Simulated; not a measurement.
# Cu2H4O6C2, r2SCAN: a self-consistent calculation at fixed positions

Program: an electronic-structure code (development build), plane waves with its own PAW datasets. The cell is a crystal's, with a point defect. It was generated, and needn't be a real material.

## Input

Lengths are in Å, energies in eV and positions fractional. Keys for the starting density, mixing and convergence are left out.

```yaml
crystal:
  lattice:
    - [3.275257, 0.057779, 0.019491]
    - [0.10534, 5.935269, -0.053909]
    - [-1.448086, -0.090679, 7.138494]
  atoms:
    - { symbol: Cu, position: [0.501131, 0.500227, 0.495221] }
    - { symbol: Cu, position: [0.502522, 0.001447, 0.501348] }
    - { symbol: H, position: [0.10944, 0.745745, 0.443798] }
    - { symbol: O, position: [0.890609, 0.249515, 0.554274] }
    - { symbol: O, position: [0.430618, 0.435498, 0.238145] }
    - { symbol: O, position: [0.578786, 0.935107, 0.771952] }
    - { symbol: O, position: [0.576323, 0.557677, 0.768845] }
    - { symbol: O, position: [0.424807, 0.053661, 0.233383] }
    - { symbol: C, position: [0.410322, 0.25174, 0.15487] }
    - { symbol: C, position: [0.587606, 0.748642, 0.850776] }
    - { symbol: H, position: [0.400414, 0.245831, 0.998169] }
    - { symbol: H, position: [0.594493, 0.751823, 0.997908] }
    - { symbol: H, position: [0.058199, 0.750653, 0.315] }
    - { symbol: O, position: [0.948015, 0.252719, 0.683701] }
kpoints:
  mp_grid: { grid: [6, 3, 3], shift: [0.0, 0.0, 0.5] }
magnetization:
  spin_polarized: false
scf:
  occupations: { method: gaussian, width: 0.0291 }
  lower_state_search: "off"
hamiltonian:
  pseudopotentials: { kind: paw }
  xc: r2scan
basis:
  ecutwfc: 500
```

## Result

- Free energy: -17221.9073 eV per cell, -1230.1362 eV per atom (its zero depends on the PAW datasets)
- Energy extrapolated to zero smearing: -17221.9039 eV per cell
- Valence electrons: 86
- k-points at the start of the run: 28
- Spin: not polarised

Electrons near each atom are the smooth valence density's integral over a sphere (radii in Å: Cu 1.40, H 0.66, O 0.95, C 1.06). The spheres may overlap, only waves up to 11 Å⁻¹ are summed, and the values aren't ionic charges.

| Atom | Electrons |
|---|---|
| Cu 1 | 19.03 |
| Cu 2 | 18.83 |
| H 3 | 0.70 |
| O 4 | 7.38 |
| O 5 | 6.05 |
| O 6 | 5.98 |
| O 7 | 5.98 |
| O 8 | 5.90 |
| C 9 | 5.42 |
| C 10 | 5.57 |
| H 11 | 0.82 |
| H 12 | 0.91 |
| H 13 | 0.63 |
| O 14 | 7.29 |

Long-wave Fourier components of the smooth valence density, as its integral over the cell times exp(-iG·r), in electrons:

| h k l | d, Å | Re | Im |
|---|---|---|---|
| 0 0 1 | 7.146 | -36.2 | 5.36 |
| 0 1 0 | 5.932 | -0.05 | -9.15 |
| 0 1 -1 | 4.606 | 5.42 | 5.83 |
| 0 1 1 | 4.524 | -4.81 | 6.44 |
| 0 0 2 | 3.573 | 12.5 | -3.62 |
| 1 0 0 | 3.213 | -42.7 | 4.14 |
| 1 0 -1 | 3.167 | 31.9 | -7.60 |
| 0 1 -2 | 3.086 | 12.3 | 0.89 |
| 0 1 2 | 3.036 | -11.8 | -1.56 |
| 0 2 0 | 2.966 | 26.9 | 0.50 |
| 1 1 0 | 2.862 | -1.15 | -6.15 |
| 1 1 -1 | 2.840 | -19.3 | 2.28 |
| 1 -1 0 | 2.789 | 1.14 | 6.00 |
| 0 2 -1 | 2.757 | -23.9 | 5.13 |

This state isn't known to be the ground state.
